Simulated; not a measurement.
# AuLu, HSE06: a self-consistent calculation at fixed positions

Program: an electronic-structure code (development build), plane waves with its own PAW datasets. The cell matches entry 1510226 of the Crystallography Open Database, at 0.983 times its volume per atom.

## Input

Lengths are in Å, energies in eV and positions fractional. Keys for the starting density, mixing and convergence are left out.

```yaml
crystal:
  lattice:
    - [3.475527, 0.0, 0.0]
    - [0.0, 3.475527, 0.0]
    - [0.0, 0.0, 3.475527]
  atoms:
    - { symbol: Au, position: [0.0, 0.0, 0.0] }
    - { symbol: Lu, position: [0.5, 0.5, 0.5] }
kpoints:
  mp_grid: { grid: [3, 3, 3], shift: [0, 0, 0] }
magnetization:
  spin_polarized: false
scf:
  occupations: { method: fermi_dirac }
hamiltonian:
  pseudopotentials: { kind: paw }
  xc: hse06
basis:
  ecutwfc: 420
```

## Result

The hybrid ran on the mesh above. Its free energy and density were then corrected to a 5×5×5 mesh, by adding the change that a PBE run showed between the two meshes.

- Free energy: -27885.9525 eV per cell, -13942.9762 eV per atom (its zero depends on the PAW datasets)
- Valence electrons: 44
- k-points at the start of the run: 4
- Spin: not polarised

Electrons near each atom are the smooth valence density's integral over a sphere (radii in Å: Au 1.40, Lu 1.40). The spheres may overlap, only waves up to 11 Å⁻¹ are summed, and the values aren't ionic charges.

| Atom | Electrons |
|---|---|
| Au 1 | 17.98 |
| Lu 2 | 22.85 |

Long-wave Fourier components of the smooth valence density, as its integral over the cell times exp(-iG·r), in electrons:

| h k l | d, Å | Re | Im |
|---|---|---|---|
| 0 0 1 | 3.475 | -5.34 | 0.00 |
| 0 1 0 | 3.475 | -5.34 | 0.00 |
| 1 0 0 | 3.475 | -5.34 | 0.00 |
| 0 1 1 | 2.458 | 24.5 | 0.00 |
| 0 1 -1 | 2.458 | 24.5 | 0.00 |
| 1 0 1 | 2.458 | 24.5 | 0.00 |
| 1 0 -1 | 2.458 | 24.5 | 0.00 |
| 1 1 0 | 2.458 | 24.5 | 0.00 |
| 1 -1 0 | 2.458 | 24.5 | 0.00 |
| 1 1 1 | 2.007 | -5.68 | 0.00 |
| 1 1 -1 | 2.007 | -5.68 | 0.00 |
| 1 -1 1 | 2.007 | -5.68 | 0.00 |
| 1 -1 -1 | 2.007 | -5.68 | 0.00 |
| 0 0 2 | 1.738 | 16.0 | 0.00 |

This state isn't known to be the ground state.
